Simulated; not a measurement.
# Mn2Li4O6, r2SCAN: a self-consistent calculation at fixed positions

Program: an electronic-structure code (development build), plane waves with its own PAW datasets. The cell is strained, with displaced atoms. It was generated, and needn't be a real material.

## Input

Lengths are in Å, energies in eV and positions fractional. Keys for the starting density, mixing and convergence are left out.

```yaml
crystal:
  lattice:
    - [2.498358, 4.28328, 0.009546]
    - [2.491647, -4.279402, -0.036676]
    - [1.712727, -0.024369, -4.776103]
  atoms:
    - { symbol: Mn, position: [0.148347, 0.827169, 0.018581] }
    - { symbol: Mn, position: [0.826456, 0.137103, 0.003457] }
    - { symbol: Li, position: [0.474193, 0.505544, 0.003812] }
    - { symbol: Li, position: [0.977445, 0.995206, 0.475067] }
    - { symbol: Li, position: [0.662952, 0.317319, 0.530851] }
    - { symbol: Li, position: [0.322581, 0.64284, 0.519951] }
    - { symbol: O, position: [0.17817, 0.18843, 0.77692] }
    - { symbol: O, position: [0.755304, 0.791226, 0.232886] }
    - { symbol: O, position: [0.547964, 0.921041, 0.798146] }
    - { symbol: O, position: [0.049865, 0.414727, 0.258281] }
    - { symbol: O, position: [0.42616, 0.055147, 0.218776] }
    - { symbol: O, position: [0.962729, 0.566169, 0.777278] }
kpoints:
  mp_grid: { grid: [5, 5, 4], shift: [0.0, 0.0, 0.0] }
magnetization:
  spin_polarized: false
scf:
  occupations: { method: fermi_dirac }
  lower_state_search: "off"
hamiltonian:
  pseudopotentials: { kind: paw }
  xc: r2scan
basis:
  ecutwfc: 500
```

## Result

- Free energy: -12046.1437 eV per cell, -1003.8453 eV per atom (its zero depends on the PAW datasets)
- Energy extrapolated to zero smearing: -12045.9755 eV per cell
- Valence electrons: 78
- k-points at the start of the run: 51
- Spin: not polarised

Electrons near each atom are the smooth valence density's integral over a sphere (radii in Å: Mn 1.40, Li 1.40, O 0.95). The spheres may overlap, only waves up to 11 Å⁻¹ are summed, and the values aren't ionic charges.

| Atom | Electrons |
|---|---|
| Mn 1 | 15.80 |
| Mn 2 | 16.43 |
| Li 3 | 3.43 |
| Li 4 | 3.54 |
| Li 5 | 3.45 |
| Li 6 | 3.73 |
| O 7 | 5.78 |
| O 8 | 5.82 |
| O 9 | 5.77 |
| O 10 | 5.71 |
| O 11 | 5.73 |
| O 12 | 5.73 |

Long-wave Fourier components of the smooth valence density, as its integral over the cell times exp(-iG·r), in electrons:

| h k l | d, Å | Re | Im |
|---|---|---|---|
| 0 0 1 | 4.766 | 25.2 | -1.70 |
| 1 -1 0 | 4.281 | -12.3 | 3.45 |
| 1 0 0 | 4.121 | 13.4 | 0.14 |
| 0 1 0 | 4.103 | 14.5 | 1.71 |
| 0 1 1 | 3.721 | 14.9 | 0.85 |
| 1 0 1 | 3.707 | 10.7 | 0.92 |
| 1 -1 -1 | 3.202 | -7.13 | 0.68 |
| 1 -1 1 | 3.168 | -7.53 | -0.40 |
| 1 0 -1 | 2.742 | 5.34 | 0.20 |
| 0 1 -1 | 2.725 | 9.07 | 3.08 |
| 1 1 1 | 2.464 | 13.9 | 2.53 |
| 2 -1 0 | 2.443 | -14.1 | 0.10 |
| 1 -2 0 | 2.432 | -11.0 | 1.59 |
| 0 1 2 | 2.404 | 7.52 | 0.01 |

This state isn't known to be the ground state.
